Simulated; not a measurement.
# Br2Fe, ωPBEh: a self-consistent calculation at fixed positions

Program: an electronic-structure code (development build), plane waves with its own PAW datasets. The cell is a known structure type with other elements put in, at an estimated volume. It was generated, and needn't be a real material.

## Input

Lengths are in Å, energies in eV and positions fractional. Keys for the starting density, mixing and convergence are left out.

```yaml
crystal:
  lattice:
    - [3.63616024, 0.0, 0.0]
    - [-1.81808063, 3.14901061, 0.0]
    - [0.0, 0.0, 6.50480893]
  atoms:
    - { symbol: Br, position: [0.3333, 0.6667, 0.25] }
    - { symbol: Br, position: [0.6667, 0.3333, 0.75] }
    - { symbol: Fe, position: [0.0, 0.0, 0.0], spin: 4.0 }
kpoints:
  mp_grid: { grid: [6, 6, 3], shift: [0, 0, 0] }
magnetization:
  spin_polarized: true
scf:
  occupations: { method: methfessel_paxton, width: 0.114 }
hamiltonian:
  pseudopotentials: { kind: paw }
  xc: wpbeh
basis:
  ecutwfc: 420
```

## Result

- Free energy: -10051.5431 eV per cell, -3350.5144 eV per atom (its zero depends on the PAW datasets)
- Energy extrapolated to zero smearing: -10051.5431 eV per cell
- Valence electrons: 30
- k-points at the start of the run: 34
- Spin: collinear
- Total spin moment of the cell: about 4.0 μB

Electrons near each atom are the smooth valence density's integral over a sphere (radii in Å: Br 1.40, Fe 1.40). The spheres may overlap, only waves up to 11 Å⁻¹ are summed, and the values aren't ionic charges. The spin moments are the program's own, from other spheres that don't overlap.

| Atom | Electrons | Spin moment, μB |
|---|---|---|
| Br 1 | 6.13 | 0.10 |
| Br 2 | 6.13 | 0.10 |
| Fe 3 | 14.93 | 3.65 |

Long-wave Fourier components of the smooth valence density, as its integral over the cell times exp(-iG·r), in electrons:

| h k l | d, Å | Re | Im |
|---|---|---|---|
| 0 0 1 | 6.505 | 14.5 | 0.00 |
| 0 0 2 | 3.252 | 5.22 | 0.00 |
| 0 1 0 | 3.149 | 8.42 | 0.00 |
| 1 0 0 | 3.149 | 8.42 | 0.00 |
| 1 -1 0 | 3.149 | 8.46 | 0.00 |
| 0 1 1 | 2.834 | 15.3 | 0.00 |
| 0 1 -1 | 2.834 | 6.44 | 0.00 |
| 1 0 1 | 2.834 | 6.44 | 0.00 |
| 1 0 -1 | 2.834 | 15.3 | 0.00 |
| 1 -1 1 | 2.834 | 15.3 | 0.00 |
| 1 -1 -1 | 2.834 | 6.54 | 0.00 |
| 0 1 2 | 2.262 | 10.9 | 0.00 |
| 0 1 -2 | 2.262 | 10.6 | 0.00 |
| 1 0 2 | 2.262 | 10.6 | 0.00 |

This state isn't known to be the ground state.
